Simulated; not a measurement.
# Ca2O3Cu, r2SCAN: a self-consistent calculation at fixed positions

Program: an electronic-structure code (development build), plane waves with its own PAW datasets. The cell matches entry 1525978 of the Crystallography Open Database, at 0.991 times its volume per atom.

## Input

Lengths are in Å, energies in eV and positions fractional. Keys for the starting density, mixing and convergence are left out.

```yaml
crystal:
  lattice:
    - [-6.09707624, 1.87598511, 1.62123401]
    - [6.09707624, -1.87598511, 1.62123401]
    - [6.09707624, 1.87598511, -1.62123401]
  atoms:
    - { symbol: Ca, position: [0.5, 0.161, 0.661] }
    - { symbol: Ca, position: [0.5, 0.839, 0.339] }
    - { symbol: O, position: [0.0, 0.0, 0.0] }
    - { symbol: Cu, position: [0.5, 0.0, 0.5] }
    - { symbol: O, position: [0.5, 0.339, 0.839] }
    - { symbol: O, position: [0.5, 0.661, 0.161] }
kpoints:
  mp_grid: { grid: [7, 6, 5], shift: [0.0, 0.5, 0.0] }
magnetization:
  spin_polarized: false
scf:
  occupations: { method: fermi_dirac }
  lower_state_search: "off"
hamiltonian:
  pseudopotentials: { kind: paw }
  xc: r2scan
basis:
  ecutwfc: 500
```

## Result

- Free energy: -11977.6942 eV per cell, -1996.2824 eV per atom (its zero depends on the PAW datasets)
- Energy extrapolated to zero smearing: -11977.6181 eV per cell
- Valence electrons: 57
- k-points at the start of the run: 105
- Spin: not polarised

Electrons near each atom are the smooth valence density's integral over a sphere (radii in Å: Ca 1.40, O 0.95, Cu 1.40). The spheres may overlap, only waves up to 11 Å⁻¹ are summed, and the values aren't ionic charges.

| Atom | Electrons |
|---|---|
| Ca 1 | 9.19 |
| Ca 2 | 9.19 |
| O 3 | 5.59 |
| Cu 4 | 19.84 |
| O 5 | 5.62 |
| O 6 | 5.62 |

Long-wave Fourier components of the smooth valence density, as its integral over the cell times exp(-iG·r), in electrons:

| h k l | d, Å | Re | Im |
|---|---|---|---|
| 1 -1 -1 | 6.097 | 10.9 | 0.00 |
| 0 0 1 | 3.586 | -12.0 | 0.00 |
| 1 -1 0 | 3.586 | -12.0 | 0.00 |
| 0 1 0 | 3.134 | 20.7 | 0.00 |
| 1 0 -1 | 3.134 | 20.7 | 0.00 |
| 2 -2 -2 | 3.049 | 6.36 | 0.00 |
| 1 -1 -2 | 2.757 | -7.90 | 0.00 |
| 2 -2 -1 | 2.757 | -7.90 | 0.00 |
| 1 -2 -1 | 2.535 | 15.6 | 0.00 |
| 2 -1 -2 | 2.535 | 15.6 | 0.00 |
| 0 1 -1 | 2.453 | -26.6 | 0.00 |
| 1 0 0 | 2.453 | -26.6 | 0.00 |
| 0 1 1 | 2.276 | -2.23 | 0.00 |
| 1 0 -2 | 2.276 | -2.23 | 0.00 |

This state isn't known to be the ground state.
